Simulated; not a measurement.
# Pd2Ba2, PBE: a self-consistent calculation at fixed positions

Program: an electronic-structure code (development build), plane waves with its own PAW datasets. The cell is a known structure type with other elements put in, then strained and with its atoms displaced. It was generated, and needn't be a real material.

## Input

Lengths are in Å, energies in eV and positions fractional. Keys for the starting density, mixing and convergence are left out.

```yaml
crystal:
  lattice:
    - [2.78866, 4.311166, -0.000781]
    - [-2.627483, 4.21811, 0.07606]
    - [-0.082358, 0.046582, 5.272409]
  atoms:
    - { symbol: Pd, position: [0.012532, 0.990284, 0.009292] }
    - { symbol: Pd, position: [0.990133, 0.991397, 0.513343] }
    - { symbol: Ba, position: [0.346938, 0.311338, 0.232272] }
    - { symbol: Ba, position: [0.690773, 0.63682, 0.774577] }
kpoints:
  mp_grid: { grid: [4, 4, 4], shift: [0.0, 0.0, 0.0] }
magnetization:
  spin_polarized: false
scf:
  occupations: { method: methfessel_paxton, width: 0.152 }
  lower_state_search: "off"
hamiltonian:
  pseudopotentials: { kind: paw }
  xc: pbe
basis:
  ecutwfc: 420
```

## Result

- Free energy: -25846.7305 eV per cell, -6461.6826 eV per atom (its zero depends on the PAW datasets)
- Energy extrapolated to zero smearing: -25846.7298 eV per cell
- Valence electrons: 56
- k-points at the start of the run: 36
- Spin: not polarised

Electrons near each atom are the smooth valence density's integral over a sphere (radii in Å: Pd 1.40, Ba 1.40). The spheres may overlap, only waves up to 11 Å⁻¹ are summed, and the values aren't ionic charges.

| Atom | Electrons |
|---|---|
| Pd 1 | 17.33 |
| Pd 2 | 17.28 |
| Ba 3 | 7.41 |
| Ba 4 | 7.41 |

Long-wave Fourier components of the smooth valence density, as the integral over the cell of the density times exp(-iG·r), in electrons:

| h k l | d, Å | Re | Im |
|---|---|---|---|
| 0 0 1 | 5.270 | 1.80 | 0.36 |
| 1 0 0 | 4.646 | 24.3 | 0.43 |
| 0 1 0 | 4.495 | 23.5 | 0.71 |
| 1 1 0 | 4.262 | 23.2 | 1.17 |
| 1 0 -1 | 3.513 | 7.23 | -2.86 |
| 0 1 1 | 3.481 | -7.87 | -0.69 |
| 1 0 1 | 3.458 | -8.08 | -0.38 |
| 0 1 -1 | 3.362 | 6.35 | 0.93 |
| 1 1 1 | 3.344 | 6.47 | -1.23 |
| 1 1 -1 | 3.284 | -7.12 | -2.47 |
| 1 -1 0 | 2.706 | 26.4 | -2.91 |
| 0 0 2 | 2.635 | 15.4 | -2.72 |
| 2 1 0 | 2.554 | 24.6 | 0.46 |
| 1 2 0 | 2.479 | 23.5 | 2.96 |

This state isn't known to be the ground state.
